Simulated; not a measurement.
# Cs2Br6Lu2, PBE0: a self-consistent calculation at fixed positions

Program: an electronic-structure code (development build), plane waves with its own PAW datasets. The cell is a known structure type with other elements put in, at an estimated volume. It was generated, and needn't be a real material.

## Input

Lengths are in Å, energies in eV and positions fractional. Keys for the starting density, mixing and convergence are left out.

```yaml
crystal:
  lattice:
    - [3.842979, 6.656235, 0.0]
    - [-3.842979, 6.656235, 0.0]
    - [0.0, 0.0, 6.40875]
  atoms:
    - { symbol: Cs, position: [0.3333, 0.3334, 0.25] }
    - { symbol: Cs, position: [0.6666, 0.6667, 0.75] }
    - { symbol: Br, position: [0.169, 0.662, 0.75] }
    - { symbol: Br, position: [0.338, 0.831, 0.25] }
    - { symbol: Br, position: [0.169, 0.169, 0.75] }
    - { symbol: Br, position: [0.831, 0.338, 0.25] }
    - { symbol: Br, position: [0.662, 0.169, 0.75] }
    - { symbol: Br, position: [0.831, 0.831, 0.25] }
    - { symbol: Lu, position: [0.0, 0.0, 0.0] }
    - { symbol: Lu, position: [0.0, 0.0, 0.5] }
kpoints:
  mp_grid: { grid: [2, 2, 2], shift: [0, 0, 0] }
magnetization:
  spin_polarized: false
scf:
  occupations: { method: fermi_dirac }
hamiltonian:
  pseudopotentials: { kind: paw }
  xc: pbe0
basis:
  ecutwfc: 420
```

## Result

The hybrid ran on the mesh above. Its free energy and density were then corrected to a 3×3×3 mesh, by adding the change that a PBE run showed between the two meshes.

- Free energy: -57535.6923 eV per cell, -5753.5692 eV per atom (its zero depends on the PAW datasets)
- Valence electrons: 110
- k-points at the start of the run: 6
- Spin: not polarised

Electrons near each atom are the smooth valence density's integral over a sphere (radii in Å: Cs 1.40, Br 1.40, Lu 1.40). The spheres may overlap, only waves up to 11 Å⁻¹ are summed, and the values aren't ionic charges.

| Atom | Electrons |
|---|---|
| Cs 1 | 6.68 |
| Cs 2 | 6.68 |
| Br 3 | 6.18 |
| Br 4 | 6.18 |
| Br 5 | 6.18 |
| Br 6 | 6.18 |
| Br 7 | 6.18 |
| Br 8 | 6.18 |
| Lu 9 | 23.01 |
| Lu 10 | 23.01 |

Long-wave Fourier components of the smooth valence density, as its integral over the cell times exp(-iG·r), in electrons:

| h k l | d, Å | Re | Im |
|---|---|---|---|
| 1 1 0 | 6.656 | 43.8 | 0.00 |
| 0 1 0 | 6.656 | 43.8 | 0.00 |
| 1 0 0 | 6.656 | 43.8 | 0.00 |
| 1 1 1 | 4.617 | 0.60 | 0.00 |
| 1 1 -1 | 4.617 | -0.60 | 0.00 |
| 0 1 1 | 4.617 | -0.60 | 0.00 |
| 0 1 -1 | 4.617 | 0.60 | 0.00 |
| 1 0 1 | 4.617 | -0.60 | 0.00 |
| 1 0 -1 | 4.617 | 0.60 | 0.00 |
| 1 2 0 | 3.843 | 39.5 | 0.00 |
| 2 1 0 | 3.843 | 39.5 | 0.00 |
| 1 -1 0 | 3.843 | 39.5 | 0.01 |
| 2 2 0 | 3.328 | 22.7 | 0.00 |
| 0 2 0 | 3.328 | 22.7 | 0.00 |

This state isn't known to be the ground state.
